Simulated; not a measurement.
# GaTa4Se8, RPBE: a self-consistent calculation at fixed positions

Program: an electronic-structure code (development build), plane waves with its own PAW datasets. The cell is a slab in vacuum. It was generated, and needn't be a real material.

## Input

Lengths are in Å, energies in eV and positions fractional. Keys for the starting density, mixing and convergence are left out.

```yaml
crystal:
  lattice:
    - [7.353617, 0.0, 0.0]
    - [3.637537, 6.352098, 0.0]
    - [0.0, 0.0, 16.761828]
  atoms:
    - { symbol: Ga, position: [0.229133, 0.254103, 0.256235] }
    - { symbol: Ta, position: [0.718155, 0.70255, 0.114607] }
    - { symbol: Ta, position: [0.307716, 0.703289, 0.119229] }
    - { symbol: Ta, position: [0.897157, 0.900577, 0.321557] }
    - { symbol: Ta, position: [0.711881, 0.312303, 0.114023] }
    - { symbol: Se, position: [0.392553, 0.39986, 0.031167] }
    - { symbol: Se, position: [0.925006, 0.390865, 0.028709] }
    - { symbol: Se, position: [0.56917, 0.585286, 0.220256] }
    - { symbol: Se, position: [0.386829, 0.963178, 0.028937] }
    - { symbol: Se, position: [0.049385, 0.070278, 0.208597] }
    - { symbol: Se, position: [0.594364, 0.075382, 0.203668] }
    - { symbol: Se, position: [0.90599, 0.891701, 0.048748] }
    - { symbol: Se, position: [0.051504, 0.588993, 0.206194] }
kpoints:
  mp_grid: { grid: [3, 3, 1], shift: [0.0, 0.5, 0.0] }
magnetization:
  spin_polarized: false
scf:
  occupations: { method: fermi_dirac }
  lower_state_search: "off"
hamiltonian:
  pseudopotentials: { kind: paw }
  xc: rpbe
basis:
  ecutwfc: 420
```

## Result

- Free energy: -87369.3778 eV per cell, -6720.7214 eV per atom (its zero depends on the PAW datasets)
- Energy extrapolated to zero smearing: -87369.0755 eV per cell
- Valence electrons: 193
- k-points at the start of the run: 5
- Spin: not polarised

Electrons near each atom are the smooth valence density's integral over a sphere (radii in Å: Ga 1.40, Ta 1.40, Se 1.40). The spheres may overlap, only waves up to 11 Å⁻¹ are summed, and the values aren't ionic charges.

| Atom | Electrons |
|---|---|
| Ga 1 | 12.07 |
| Ta 2 | 11.31 |
| Ta 3 | 11.22 |
| Ta 4 | 10.80 |
| Ta 5 | 11.36 |
| Se 6 | 15.09 |
| Se 7 | 15.18 |
| Se 8 | 15.46 |
| Se 9 | 14.93 |
| Se 10 | 15.09 |
| Se 11 | 15.06 |
| Se 12 | 15.00 |
| Se 13 | 15.18 |

Long-wave Fourier components of the smooth valence density, as its integral over the cell times exp(-iG·r), in electrons:

| h k l | d, Å | Re | Im |
|---|---|---|---|
| 0 0 1 | 16.762 | 99.9 | -124 |
| 0 0 2 | 8.381 | -13.5 | -79.3 |
| 1 0 0 | 6.381 | 6.39 | 7.31 |
| 0 1 0 | 6.352 | 1.56 | 2.39 |
| 1 1 0 | 6.347 | -0.02 | 6.16 |
| 1 0 1 | 5.964 | -0.01 | -3.95 |
| 1 0 -1 | 5.964 | -12.6 | 10.4 |
| 0 1 1 | 5.940 | -4.37 | -2.90 |
| 0 1 -1 | 5.940 | -11.4 | 3.30 |
| 1 1 1 | 5.936 | 8.17 | -7.11 |
| 1 1 -1 | 5.936 | -5.41 | -4.20 |
| 0 0 3 | 5.587 | -0.57 | -4.62 |
| 1 0 2 | 5.077 | 1.00 | 8.94 |
| 1 0 -2 | 5.077 | -15.8 | -7.92 |

This state isn't known to be the ground state.
